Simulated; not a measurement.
# Ba2BiSbO6, BLYP: a self-consistent calculation at fixed positions

Program: an electronic-structure code (development build), plane waves with its own PAW datasets. The cell matches entry 2100575 of the Crystallography Open Database, at 0.989 times its volume per atom.

## Input

Lengths are in Å, energies in eV and positions fractional. Keys for the starting density, mixing and convergence are left out.

```yaml
crystal:
  lattice:
    - [-4.27389, 4.27391, 0.0]
    - [4.27389, 0.0, 4.27391]
    - [4.27389, 4.27391, 0.0]
  atoms:
    - { symbol: Ba, position: [0.25, 0.5, 0.25] }
    - { symbol: Ba, position: [0.75, 0.5, 0.75] }
    - { symbol: Bi, position: [0.0, 0.0, 0.0] }
    - { symbol: Sb, position: [0.5, 0.0, 0.5] }
    - { symbol: O, position: [0.73129, 0.0, 0.26871] }
    - { symbol: O, position: [0.26871, 0.0, 0.26871] }
    - { symbol: O, position: [0.26871, 0.0, 0.73129] }
    - { symbol: O, position: [0.73129, 0.0, 0.73129] }
    - { symbol: O, position: [0.26871, 0.53742, 0.73129] }
    - { symbol: O, position: [0.73129, 0.46258, 0.26871] }
kpoints:
  mp_grid: { grid: [4, 4, 4], shift: [0.0, 0.0, 0.0] }
magnetization:
  spin_polarized: false
scf:
  occupations: { method: methfessel_paxton, width: 0.0436 }
  lower_state_search: "off"
hamiltonian:
  pseudopotentials: { kind: paw }
  xc: blyp
basis:
  ecutwfc: 420
```

## Result

- Free energy: -34284.2428 eV per cell, -3428.4243 eV per atom (its zero depends on the PAW datasets)
- Energy extrapolated to zero smearing: -34284.2428 eV per cell
- Valence electrons: 86
- k-points at the start of the run: 8
- Spin: not polarised

Electrons near each atom are the smooth valence density's integral over a sphere (radii in Å: Ba 1.40, Bi 1.40, Sb 1.40, O 0.95). The spheres may overlap, only waves up to 11 Å⁻¹ are summed, and the values aren't ionic charges.

| Atom | Electrons |
|---|---|
| Ba 1 | 7.35 |
| Ba 2 | 7.35 |
| Bi 3 | 12.76 |
| Sb 4 | 14.04 |
| O 5 | 5.73 |
| O 6 | 5.73 |
| O 7 | 5.73 |
| O 8 | 5.73 |
| O 9 | 5.73 |
| O 10 | 5.73 |

Long-wave Fourier components of the smooth valence density, as its integral over the cell times exp(-iG·r), in electrons:

| h k l | d, Å | Re | Im |
|---|---|---|---|
| 0 0 1 | 4.935 | -4.30 | 0.00 |
| 0 1 1 | 4.935 | -4.30 | 0.00 |
| 1 0 0 | 4.935 | -4.30 | 0.00 |
| 1 -1 0 | 4.935 | -4.30 | 0.00 |
| 0 1 0 | 4.274 | 21.1 | 0.00 |
| 1 0 1 | 4.274 | 21.1 | 0.00 |
| 1 -1 -1 | 4.274 | 21.1 | 0.00 |
| 1 1 1 | 3.022 | 14.9 | 0.00 |
| 1 -2 -1 | 3.022 | 14.9 | 0.00 |
| 1 -1 1 | 3.022 | 14.9 | 0.00 |
| 0 1 2 | 3.022 | 14.9 | 0.00 |
| 1 0 -1 | 3.022 | 14.9 | 0.00 |
| 2 -1 0 | 3.022 | 14.9 | 0.00 |
| 0 2 1 | 2.577 | -0.15 | 0.00 |

This state isn't known to be the ground state.
